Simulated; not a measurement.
# ClLuO4Tl2, r2SCAN: a self-consistent calculation at fixed positions

Program: an electronic-structure code (development build), plane waves with its own PAW datasets. The cell is a known structure type with other elements put in, at an estimated volume. It was generated, and needn't be a real material.

## Input

Lengths are in Å, energies in eV and positions fractional. Keys for the starting density, mixing and convergence are left out.

```yaml
crystal:
  lattice:
    - [3.77091, 0.0, 0.0]
    - [0.0, 3.77091, 0.0]
    - [0.0, 0.0, 8.734877]
  atoms:
    - { symbol: Cl, position: [0.0, 0.0, 0.5] }
    - { symbol: Lu, position: [0.0, 0.0, 0.0] }
    - { symbol: O, position: [0.5, 0.0, 0.848] }
    - { symbol: O, position: [0.0, 0.5, 0.848] }
    - { symbol: O, position: [0.5, 0.0, 0.152] }
    - { symbol: O, position: [0.0, 0.5, 0.152] }
    - { symbol: Tl, position: [0.5, 0.5, 0.7193] }
    - { symbol: Tl, position: [0.5, 0.5, 0.2807] }
kpoints:
  mp_grid: { grid: [5, 5, 2], shift: [0.0, 0.0, 0.0] }
magnetization:
  spin_polarized: false
scf:
  occupations: { method: fermi_dirac, width: 0.0261 }
  lower_state_search: "off"
hamiltonian:
  pseudopotentials: { kind: paw }
  xc: r2scan
basis:
  ecutwfc: 500
```

## Result

- Free energy: -41020.2874 eV per cell, -5127.5359 eV per atom (its zero depends on the PAW datasets)
- Energy extrapolated to zero smearing: -41020.2839 eV per cell
- Valence electrons: 82
- k-points at the start of the run: 12
- Spin: not polarised

Electrons near each atom are the smooth valence density's integral over a sphere (radii in Å: Cl 1.28, Lu 1.40, O 0.95, Tl 1.40). The spheres may overlap, only waves up to 11 Å⁻¹ are summed, and the values aren't ionic charges.

| Atom | Electrons |
|---|---|
| Cl 1 | 6.13 |
| Lu 2 | 23.00 |
| O 3 | 5.70 |
| O 4 | 5.70 |
| O 5 | 5.70 |
| O 6 | 5.70 |
| Tl 7 | 11.26 |
| Tl 8 | 11.26 |

Long-wave Fourier components of the smooth valence density, as its integral over the cell times exp(-iG·r), in electrons:

| h k l | d, Å | Re | Im |
|---|---|---|---|
| 0 0 1 | 8.735 | 26.1 | 0.00 |
| 0 0 2 | 4.367 | 1.08 | 0.00 |
| 0 1 0 | 3.771 | 7.14 | 0.00 |
| 1 0 0 | 3.771 | 7.14 | 0.00 |
| 0 1 1 | 3.462 | 17.4 | 0.00 |
| 0 1 -1 | 3.462 | 17.4 | 0.00 |
| 1 0 1 | 3.462 | 17.4 | 0.00 |
| 1 0 -1 | 3.462 | 17.4 | 0.00 |
| 0 0 3 | 2.912 | 3.79 | 0.00 |
| 0 1 2 | 2.854 | 32.1 | 0.00 |
| 0 1 -2 | 2.854 | 32.1 | 0.00 |
| 1 0 2 | 2.854 | 32.1 | 0.00 |
| 1 0 -2 | 2.854 | 32.1 | 0.00 |
| 1 1 0 | 2.666 | 14.3 | 0.00 |

This state isn't known to be the ground state.
